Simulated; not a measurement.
# SI2, a composed functional: a self-consistent calculation at fixed positions

Program: an electronic-structure code (development build), plane waves with its own PAW datasets. The system is an isolated atom, molecule or cluster in a periodic box.

## Input

Lengths are in Å, energies in eV and positions fractional. Keys for the starting density, mixing and convergence are left out.

```yaml
crystal:
  lattice:
    - [8.931953, 0.0, 0.0]
    - [0.0, 9.352574, 0.0]
    - [0.0, 0.0, 10.266282]
  atoms:
    - { symbol: S, position: [0.593134414, 0.543156331, 0.45137132] }
    - { symbol: I, position: [0.443027999, 0.611432685, 0.646015527] }
    - { symbol: I, position: [0.406865586, 0.388567315, 0.353984473] }
kpoints:
  mp_grid: { grid: [1, 1, 1], shift: [0, 0, 0] }
magnetization:
  spin_polarized: false
scf:
  occupations: { method: fermi_dirac }
hamiltonian:
  pseudopotentials: { kind: paw }
  xc:
    exchange: pbe
    correlation: pbe
    exx: { coeff: 0.206, omega: 0.111 }
basis:
  ecutwfc: 420
```

## Result

- Free energy: -15935.0372 eV per cell, -5311.6791 eV per atom (its zero depends on the PAW datasets)
- Valence electrons: 40
- k-points at the start of the run: 1
- Spin: not polarised

Electrons near each atom are the smooth valence density's integral over a sphere (radii in Å: S 1.32, I 1.40). The spheres may overlap, only waves up to 11 Å⁻¹ are summed, and the values aren't ionic charges.

| Atom | Electrons |
|---|---|
| S 1 | 5.12 |
| I 2 | 15.01 |
| I 3 | 15.04 |

Long-wave Fourier components of the smooth valence density, as its integral over the cell times exp(-iG·r), in electrons:

| h k l | d, Å | Re | Im |
|---|---|---|---|
| 0 0 1 | 10.266 | -24.9 | -1.64 |
| 0 1 0 | 9.353 | -29.6 | 1.46 |
| 1 0 0 | 8.932 | -32.6 | -11.3 |
| 0 1 1 | 6.914 | 3.75 | 0.17 |
| 0 1 -1 | 6.914 | 33.7 | -2.76 |
| 1 0 1 | 6.739 | 18.6 | 5.72 |
| 1 0 -1 | 6.739 | 21.8 | 5.63 |
| 1 1 0 | 6.459 | 21.5 | 5.60 |
| 1 -1 0 | 6.459 | 26.8 | 9.75 |
| 1 1 1 | 5.467 | 0.15 | 4.32 |
| 1 1 -1 | 5.467 | -27.0 | -8.52 |
| 1 -1 1 | 5.467 | -28.3 | -12.1 |
| 1 -1 -1 | 5.467 | -5.41 | 1.64 |
| 0 0 2 | 5.133 | -3.54 | 2.44 |

This state isn't known to be the ground state.
